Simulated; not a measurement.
# SrSiHGa, PBE: a self-consistent calculation at fixed positions

Program: an electronic-structure code (development build), plane waves with its own PAW datasets. The cell is a known structure type with other elements put in, at an estimated volume. It was generated, and needn't be a real material.

## Input

Lengths are in Å, energies in eV and positions fractional. Keys for the starting density, mixing and convergence are left out.

```yaml
crystal:
  lattice:
    - [4.289976, 0.0, 0.0]
    - [-2.144988, 3.715232, 0.0]
    - [0.0, 0.0, 4.967793]
  atoms:
    - { symbol: Sr, position: [0.0, 0.0, 0.0] }
    - { symbol: Si, position: [0.3333, 0.6667, 0.4521] }
    - { symbol: H, position: [0.6667, 0.3333, 0.9366] }
    - { symbol: Ga, position: [0.6667, 0.3333, 0.6006] }
kpoints:
  mp_grid: { grid: [5, 5, 4], shift: [0.0, 0.0, 0.5] }
magnetization:
  spin_polarized: false
scf:
  occupations: { method: fermi_dirac, width: 0.095 }
  lower_state_search: "off"
hamiltonian:
  pseudopotentials: { kind: paw }
  xc: pbe
basis:
  ecutwfc: 420
```

## Result

- Free energy: -7980.3930 eV per cell, -1995.0983 eV per atom (its zero depends on the PAW datasets)
- Energy extrapolated to zero smearing: -7980.3924 eV per cell
- Valence electrons: 28
- k-points at the start of the run: 30
- Spin: not polarised

Electrons near each atom are the smooth valence density's integral over a sphere (radii in Å: Sr 1.40, Si 1.40, H 0.66, Ga 1.40). The spheres may overlap, only waves up to 11 Å⁻¹ are summed, and the values aren't ionic charges.

| Atom | Electrons |
|---|---|
| Sr 1 | 8.05 |
| Si 2 | 3.23 |
| H 3 | 0.69 |
| Ga 4 | 12.22 |

Long-wave Fourier components of the smooth valence density, as its integral over the cell times exp(-iG·r), in electrons:

| h k l | d, Å | Re | Im |
|---|---|---|---|
| 0 0 1 | 4.968 | -3.52 | 6.15 |
| 0 1 0 | 3.715 | -0.64 | -7.84 |
| 1 0 0 | 3.715 | -0.64 | 7.84 |
| 1 -1 0 | 3.715 | -0.65 | -7.84 |
| 0 1 1 | 2.975 | 13.5 | 2.27 |
| 0 1 -1 | 2.975 | 3.21 | 7.52 |
| 1 0 1 | 2.975 | 3.21 | -7.52 |
| 1 0 -1 | 2.975 | 13.5 | -2.27 |
| 1 -1 1 | 2.975 | 13.5 | 2.26 |
| 1 -1 -1 | 2.975 | 3.22 | 7.52 |
| 0 0 2 | 2.484 | 6.80 | -7.06 |
| 1 1 0 | 2.145 | 10.6 | 0.00 |
| 1 -2 0 | 2.145 | 10.6 | 0.00 |
| 2 -1 0 | 2.145 | 10.6 | 0.00 |

This state isn't known to be the ground state.
